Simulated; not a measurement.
# OsNiSi2Yb, r2SCAN +U: a self-consistent calculation at fixed positions

Program: an electronic-structure code (development build), plane waves with its own PAW datasets. The cell is a crystal's, with a point defect. It was generated, and needn't be a real material.

## Input

Lengths are in Å, energies in eV and positions fractional. Keys for the starting density, mixing and convergence are left out.

```yaml
crystal:
  lattice:
    - [0.019873, 4.022728, 0.079554]
    - [4.072606, 0.019873, -0.016543]
    - [2.066415, 1.924276, -4.825158]
  atoms:
    - { symbol: Os, position: [0.792665, 0.245933, 0.47697] }
    - { symbol: Ni, position: [0.232824, 0.729572, 0.511324] }
    - { symbol: Si, position: [0.374662, 0.422273, 0.285506] }
    - { symbol: Si, position: [0.633644, 0.621427, 0.731912] }
    - { symbol: Yb, position: [0.966503, 0.977441, 0.101725] }
kpoints:
  mp_grid: { grid: [5, 5, 4], shift: [0.5, 0.5, 0.0] }
magnetization:
  spin_polarized: false
scf:
  occupations: { method: gaussian, width: 0.0556 }
hamiltonian:
  pseudopotentials: { kind: paw }
  xc: r2scan
  hubbard:
    projectors: all-electron-ortho-atomic
    sites:
      - { species: Ni, l: d, u: 6.37, j: 0.52 }
      - { species: Os, l: d, u: 2.0, j: 0.95 }
      - { species: Yb, l: f, u: 6.53, j: 0.59 }
basis:
  ecutwfc: 500
```

## Result

- Free energy: -32324.2179 eV per cell, -6464.8436 eV per atom (its zero depends on the PAW datasets)
- Energy extrapolated to zero smearing: -32324.2156 eV per cell
- Valence electrons: 66
- k-points at the start of the run: 51
- Spin: not polarised

Electrons near each atom are the smooth valence density's integral over a sphere (radii in Å: Os 1.40, Ni 1.38, Si 1.40, Yb 1.40). The spheres may overlap, only waves up to 11 Å⁻¹ are summed, and the values aren't ionic charges.

| Atom | Electrons |
|---|---|
| Os 1 | 15.46 |
| Ni 2 | 18.32 |
| Si 3 | 4.42 |
| Si 4 | 3.77 |
| Yb 5 | 22.34 |

Eigenvalues of the Hubbard occupation matrices (for one spin):

- Os 1 5d: 0.64 0.73 0.74 0.78 0.79
- Ni 2 3d: 0.86 0.90 0.92 0.92 0.94
- Yb 5 4f: 0.98 0.99 0.99 0.99 0.99 0.99 1.00

Long-wave Fourier components of the smooth valence density, as its integral over the cell times exp(-iG·r), in electrons:

| h k l | d, Å | Re | Im |
|---|---|---|---|
| 0 0 1 | 4.854 | -13.3 | -12.9 |
| 1 0 0 | 3.768 | 20.3 | -0.27 |
| 0 1 1 | 3.767 | 13.7 | -12.6 |
| 0 1 0 | 3.744 | 13.8 | 6.82 |
| 1 0 1 | 3.663 | 12.8 | -3.42 |
| 1 1 1 | 2.876 | -4.82 | -6.36 |
| 1 -1 0 | 2.847 | -3.97 | 4.13 |
| 1 0 -1 | 2.571 | 5.59 | 16.8 |
| 0 1 2 | 2.544 | 9.85 | -8.27 |
| 0 1 -1 | 2.523 | 14.7 | 5.35 |
| 1 1 0 | 2.499 | 33.1 | 6.21 |
| 1 -1 -1 | 2.493 | 29.7 | 6.92 |
| 1 0 2 | 2.473 | 7.31 | -18.0 |
| 1 1 2 | 2.450 | 27.5 | -9.85 |

This state isn't known to be the ground state.
